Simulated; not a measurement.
# Lu2Zr2Sn8, BLYP: a self-consistent calculation at fixed positions

Program: an electronic-structure code (development build), plane waves with its own PAW datasets. The cell is a slab in vacuum. It was generated, and needn't be a real material.

## Input

Lengths are in Å, energies in eV and positions fractional. Keys for the starting density, mixing and convergence are left out.

```yaml
crystal:
  lattice:
    - [6.815827, 0.0, 0.0]
    - [3.307101, 6.831755, 0.0]
    - [0.0, 0.0, 21.62315613]
  atoms:
    - { symbol: Lu, position: [0.842666, 0.512921, 0.6069029] }
    - { symbol: Lu, position: [0.423745, 0.308064, 0.46370823] }
    - { symbol: Zr, position: [0.242516, 0.65758, 0.39553558] }
    - { symbol: Zr, position: [0.643139, 0.931177, 0.52792318] }
    - { symbol: Sn, position: [0.374655, 0.661871, 0.52159567] }
    - { symbol: Sn, position: [0.948044, 0.574261, 0.47549292] }
    - { symbol: Sn, position: [0.971593, 0.844276, 0.59902269] }
    - { symbol: Sn, position: [0.645147, 0.441493, 0.3930971] }
    - { symbol: Sn, position: [0.132828, 0.159018, 0.55006174] }
    - { symbol: Sn, position: [0.574552, 0.309816, 0.58218081] }
    - { symbol: Sn, position: [0.876551, 0.020545, 0.45433971] }
    - { symbol: Sn, position: [0.427866, 0.948577, 0.40067346] }
kpoints:
  mp_grid: { grid: [3, 3, 1], shift: [0.5, 0.0, 0.0] }
magnetization:
  spin_polarized: false
scf:
  occupations: { method: fermi_dirac, width: 0.0423 }
  lower_state_search: "off"
hamiltonian:
  pseudopotentials: { kind: paw }
  xc: blyp
efield:
  axis: 3
  dipole_correction: true
  amplitude: 0.057
basis:
  ecutwfc: 420
```

## Result

- Free energy: -86222.7216 eV per cell, -7185.2268 eV per atom (its zero depends on the PAW datasets)
- Energy extrapolated to zero smearing: -86222.6812 eV per cell
- Valence electrons: 186
- k-points at the start of the run: 5
- Spin: not polarised

Electrons near each atom are the smooth valence density's integral over a sphere (radii in Å: Lu 1.40, Zr 1.40, Sn 1.40). The spheres may overlap, only waves up to 11 Å⁻¹ are summed, and the values aren't ionic charges.

| Atom | Electrons |
|---|---|
| Lu 1 | 22.91 |
| Lu 2 | 23.36 |
| Zr 3 | 10.26 |
| Zr 4 | 10.41 |
| Sn 5 | 12.42 |
| Sn 6 | 12.43 |
| Sn 7 | 12.41 |
| Sn 8 | 12.49 |
| Sn 9 | 12.30 |
| Sn 10 | 12.45 |
| Sn 11 | 12.44 |
| Sn 12 | 12.20 |

Long-wave Fourier components of the smooth valence density, as its integral over the cell times exp(-iG·r), in electrons:

| h k l | d, Å | Re | Im |
|---|---|---|---|
| 0 0 1 | 21.623 | -163 | 2.95 |
| 0 0 2 | 10.812 | 106 | -4.42 |
| 0 0 3 | 7.208 | -38.9 | 3.15 |
| 0 1 0 | 6.832 | -23.1 | -4.53 |
| 0 1 1 | 6.514 | 17.8 | 0.35 |
| 0 1 -1 | 6.514 | 18.2 | 11.5 |
| 1 0 0 | 6.135 | -11.1 | 12.9 |
| 1 1 0 | 6.063 | 4.81 | 13.8 |
| 1 0 1 | 5.902 | -4.25 | 11.4 |
| 1 0 -1 | 5.902 | 26.2 | -29.2 |
| 1 1 1 | 5.838 | 2.22 | -24.3 |
| 1 1 -1 | 5.838 | -8.80 | -7.18 |
| 0 1 2 | 5.775 | -4.41 | -0.88 |
| 0 1 -2 | 5.775 | -6.43 | -17.1 |

This state isn't known to be the ground state.
